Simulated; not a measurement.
# F6SiBa, a composed functional: a self-consistent calculation at fixed positions

Program: an electronic-structure code (development build), plane waves with its own PAW datasets. The cell is strained, with displaced atoms. It was generated, and needn't be a real material.

## Input

Lengths are in Å, energies in eV and positions fractional. Keys for the starting density, mixing and convergence are left out.

```yaml
crystal:
  lattice:
    - [3.685578, 2.16259, 2.351748]
    - [-3.681422, 2.136095, 2.368875]
    - [-0.020868, -4.306818, 2.367539]
  atoms:
    - { symbol: F, position: [0.243716, 0.902034, 0.250756] }
    - { symbol: F, position: [0.256364, 0.244859, 0.914384] }
    - { symbol: F, position: [0.922418, 0.236192, 0.260492] }
    - { symbol: F, position: [0.755844, 0.084789, 0.752556] }
    - { symbol: F, position: [0.094088, 0.750937, 0.751508] }
    - { symbol: F, position: [0.751231, 0.751889, 0.071056] }
    - { symbol: Si, position: [0.991841, 0.000954, 0.014854] }
    - { symbol: Ba, position: [0.513605, 0.49343, 0.499006] }
kpoints:
  mp_grid: { grid: [4, 4, 4], shift: [0.0, 0.5, 0.5] }
magnetization:
  spin_polarized: false
scf:
  occupations: { method: fermi_dirac }
  lower_state_search: "off"
hamiltonian:
  pseudopotentials: { kind: paw }
  xc: { exchange: r2scan, correlation: pbesol }
basis:
  ecutwfc: 500
```

## Result

- Free energy: -11496.6464 eV per cell, -1437.0808 eV per atom (its zero depends on the PAW datasets)
- Energy extrapolated to zero smearing: -11496.6464 eV per cell
- Valence electrons: 56
- k-points at the start of the run: 32
- Spin: not polarised

Electrons near each atom are the smooth valence density's integral over a sphere (radii in Å: F 0.96, Si 1.40, Ba 1.40). The spheres may overlap, only waves up to 11 Å⁻¹ are summed, and the values aren't ionic charges.

| Atom | Electrons |
|---|---|
| F 1 | 6.83 |
| F 2 | 6.79 |
| F 3 | 6.86 |
| F 4 | 6.83 |
| F 5 | 6.79 |
| F 6 | 6.86 |
| Si 7 | 7.25 |
| Ba 8 | 7.25 |

Long-wave Fourier components of the smooth valence density, as the integral over the cell of the density times exp(-iG·r), in electrons:

| h k l | d, Å | Re | Im |
|---|---|---|---|
| 0 0 1 | 4.778 | 7.02 | 0.39 |
| 0 1 0 | 4.748 | 7.66 | 0.24 |
| 1 0 0 | 4.745 | 7.32 | -0.03 |
| 1 0 -1 | 3.728 | 5.72 | 0.35 |
| 0 1 -1 | 3.705 | 6.04 | 1.06 |
| 1 -1 0 | 3.683 | 6.11 | -0.19 |
| 0 1 1 | 3.109 | 4.92 | 0.53 |
| 1 1 0 | 3.104 | 5.90 | 0.27 |
| 1 0 1 | 3.094 | 3.83 | -0.59 |
| 1 1 -1 | 2.935 | 5.62 | 1.60 |
| 1 -1 -1 | 2.929 | 6.69 | 0.10 |
| 1 -1 1 | 2.905 | 7.47 | -0.31 |
| 0 0 2 | 2.389 | -11.4 | 1.33 |
| 0 2 0 | 2.374 | -12.7 | -0.47 |

This state isn't known to be the ground state.
